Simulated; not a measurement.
# Ce2C2N6H6, r2SCAN: a self-consistent calculation at fixed positions

Program: an electronic-structure code (development build), plane waves with its own PAW datasets. The cell is a known structure type with other elements put in, at an estimated volume. It was generated, and needn't be a real material.

## Input

Lengths are in Å, energies in eV and positions fractional. Keys for the starting density, mixing and convergence are left out.

```yaml
crystal:
  lattice:
    - [2.708545, 4.691343, 0.0]
    - [-2.708555, 4.691343, 0.0]
    - [0.0, 0.0, 6.870128]
  atoms:
    - { symbol: Ce, position: [0.0, 0.0, 0.0] }
    - { symbol: Ce, position: [0.0, 0.0, 0.5] }
    - { symbol: C, position: [0.33333, 0.33334, 0.25] }
    - { symbol: C, position: [0.66667, 0.66666, 0.75] }
    - { symbol: "N", position: [0.3174, 0.0806, 0.25] }
    - { symbol: "N", position: [0.9194, 0.398, 0.75] }
    - { symbol: "N", position: [0.602, 0.3174, 0.25] }
    - { symbol: "N", position: [0.6826, 0.9194, 0.75] }
    - { symbol: "N", position: [0.0806, 0.602, 0.25] }
    - { symbol: "N", position: [0.398, 0.6826, 0.75] }
    - { symbol: H, position: [0.5294, 0.9097, 0.25] }
    - { symbol: H, position: [0.0903, 0.4391, 0.75] }
    - { symbol: H, position: [0.5609, 0.5294, 0.25] }
    - { symbol: H, position: [0.4706, 0.0903, 0.75] }
    - { symbol: H, position: [0.9097, 0.5609, 0.25] }
    - { symbol: H, position: [0.4391, 0.4706, 0.75] }
kpoints:
  mp_grid: { grid: [4, 4, 3], shift: [0.0, 0.0, 0.0] }
magnetization:
  spin_polarized: false
scf:
  occupations: { method: fermi_dirac }
  lower_state_search: standard
hamiltonian:
  pseudopotentials: { kind: paw }
  xc: r2scan
basis:
  ecutwfc: 500
```

## Result

- Free energy: -16092.8258 eV per cell, -1005.8016 eV per atom (its zero depends on the PAW datasets)
- Energy extrapolated to zero smearing: -16092.4858 eV per cell
- Valence electrons: 68
- k-points at the start of the run: 8
- Spin: not polarised

Electrons near each atom are the smooth valence density's integral over a sphere (radii in Å: Ce 1.40, C 1.06, N 1.02, H 0.66). The spheres may overlap, only waves up to 11 Å⁻¹ are summed, and the values aren't ionic charges.

| Atom | Electrons |
|---|---|
| Ce 1 | 9.36 |
| Ce 2 | 9.36 |
| C 3 | 4.77 |
| C 4 | 4.77 |
| N 5 | 5.30 |
| N 6 | 5.30 |
| N 7 | 5.30 |
| N 8 | 5.30 |
| N 9 | 5.30 |
| N 10 | 5.30 |
| H 11 | 0.91 |
| H 12 | 0.91 |
| H 13 | 0.91 |
| H 14 | 0.91 |
| H 15 | 0.91 |
| H 16 | 0.91 |

Long-wave Fourier components of the smooth valence density, as its integral over the cell times exp(-iG·r), in electrons:

| h k l | d, Å | Re | Im |
|---|---|---|---|
| 0 1 0 | 4.691 | 8.22 | 0.00 |
| 1 1 0 | 4.691 | 8.22 | 0.00 |
| 1 0 0 | 4.691 | 8.22 | 0.00 |
| 0 1 1 | 3.874 | -9.65 | 0.00 |
| 0 1 -1 | 3.874 | 9.65 | 0.00 |
| 1 0 1 | 3.874 | -9.65 | 0.00 |
| 1 0 -1 | 3.874 | 9.65 | 0.00 |
| 1 1 1 | 3.874 | 9.65 | 0.00 |
| 1 1 -1 | 3.874 | -9.65 | 0.00 |
| 0 0 2 | 3.435 | -20.0 | 0.00 |
| 0 1 2 | 2.772 | 13.0 | 0.00 |
| 0 1 -2 | 2.772 | 13.0 | 0.00 |
| 1 1 2 | 2.772 | 13.0 | 0.00 |
| 1 1 -2 | 2.772 | 13.0 | 0.00 |

This state isn't known to be the ground state.
